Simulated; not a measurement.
# Ga8S8, r2SCAN: a self-consistent calculation at fixed positions

Program: an electronic-structure code (development build), plane waves with its own PAW datasets. The cell is a slab in vacuum. It was generated, and needn't be a real material.

## Input

Lengths are in Å, energies in eV and positions fractional. Keys for the starting density, mixing and convergence are left out.

```yaml
crystal:
  lattice:
    - [6.194804, 0.0, 0.0]
    - [0.020797, 15.652265, 0.0]
    - [0.0, 0.0, 19.11743355]
  atoms:
    - { symbol: Ga, position: [0.569706, 0.174905, 0.45068021] }
    - { symbol: Ga, position: [0.096896, 0.171288, 0.53783316] }
    - { symbol: Ga, position: [0.905835, 0.664631, 0.44462035] }
    - { symbol: Ga, position: [0.434579, 0.678718, 0.55129376] }
    - { symbol: Ga, position: [0.611312, 0.335197, 0.44728524] }
    - { symbol: Ga, position: [0.086118, 0.320922, 0.54378942] }
    - { symbol: Ga, position: [0.918843, 0.832435, 0.44865203] }
    - { symbol: Ga, position: [0.404611, 0.822007, 0.55270632] }
    - { symbol: S, position: [0.572162, 0.602693, 0.45633708] }
    - { symbol: S, position: [0.072784, 0.598668, 0.54094321] }
    - { symbol: S, position: [0.931053, 0.109186, 0.45382821] }
    - { symbol: S, position: [0.413858, 0.105476, 0.55454597] }
    - { symbol: S, position: [0.57855, 0.900083, 0.44989472] }
    - { symbol: S, position: [0.099291, 0.899428, 0.55537965] }
    - { symbol: S, position: [0.923386, 0.406033, 0.45157353] }
    - { symbol: S, position: [0.414816, 0.403636, 0.54731389] }
kpoints:
  mp_grid: { grid: [3, 2, 1], shift: [0.0, 0.0, 0.0] }
magnetization:
  spin_polarized: false
scf:
  occupations: { method: fermi_dirac }
  lower_state_search: "off"
hamiltonian:
  pseudopotentials: { kind: paw }
  xc: r2scan
efield:
  axis: 3
  dipole_correction: true
basis:
  ecutwfc: 500
```

## Result

- Free energy: -37568.6085 eV per cell, -2348.0380 eV per atom (its zero depends on the PAW datasets)
- Energy extrapolated to zero smearing: -37568.6057 eV per cell
- Valence electrons: 152
- k-points at the start of the run: 4
- Spin: not polarised

Electrons near each atom are the smooth valence density's integral over a sphere (radii in Å: Ga 1.40, S 1.32). The spheres may overlap, only waves up to 11 Å⁻¹ are summed, and the values aren't ionic charges.

| Atom | Electrons |
|---|---|
| Ga 1 | 11.77 |
| Ga 2 | 12.27 |
| Ga 3 | 11.91 |
| Ga 4 | 11.92 |
| Ga 5 | 11.91 |
| Ga 6 | 11.89 |
| Ga 7 | 11.75 |
| Ga 8 | 12.00 |
| S 9 | 5.23 |
| S 10 | 5.14 |
| S 11 | 5.31 |
| S 12 | 5.22 |
| S 13 | 5.15 |
| S 14 | 5.19 |
| S 15 | 5.23 |
| S 16 | 5.14 |

Long-wave Fourier components of the smooth valence density, as its integral over the cell times exp(-iG·r), in electrons:

| h k l | d, Å | Re | Im |
|---|---|---|---|
| 0 0 1 | 19.117 | -143 | -1.42 |
| 0 1 0 | 15.652 | -0.81 | -0.15 |
| 0 1 1 | 12.111 | -0.34 | 1.67 |
| 0 1 -1 | 12.111 | 2.04 | -0.38 |
| 0 0 2 | 9.559 | 117 | 2.43 |
| 0 1 2 | 8.158 | 1.14 | -3.73 |
| 0 1 -2 | 8.158 | -3.00 | -0.25 |
| 0 2 0 | 7.826 | -40.9 | -0.46 |
| 0 2 1 | 7.243 | 38.6 | 0.43 |
| 0 2 -1 | 7.243 | 38.8 | 0.96 |
| 0 0 3 | 6.372 | -80.7 | -2.73 |
| 1 0 0 | 6.195 | -0.31 | -0.62 |
| 0 2 2 | 6.055 | -32.1 | -0.66 |
| 0 2 -2 | 6.055 | -32.5 | -2.01 |

This state isn't known to be the ground state.
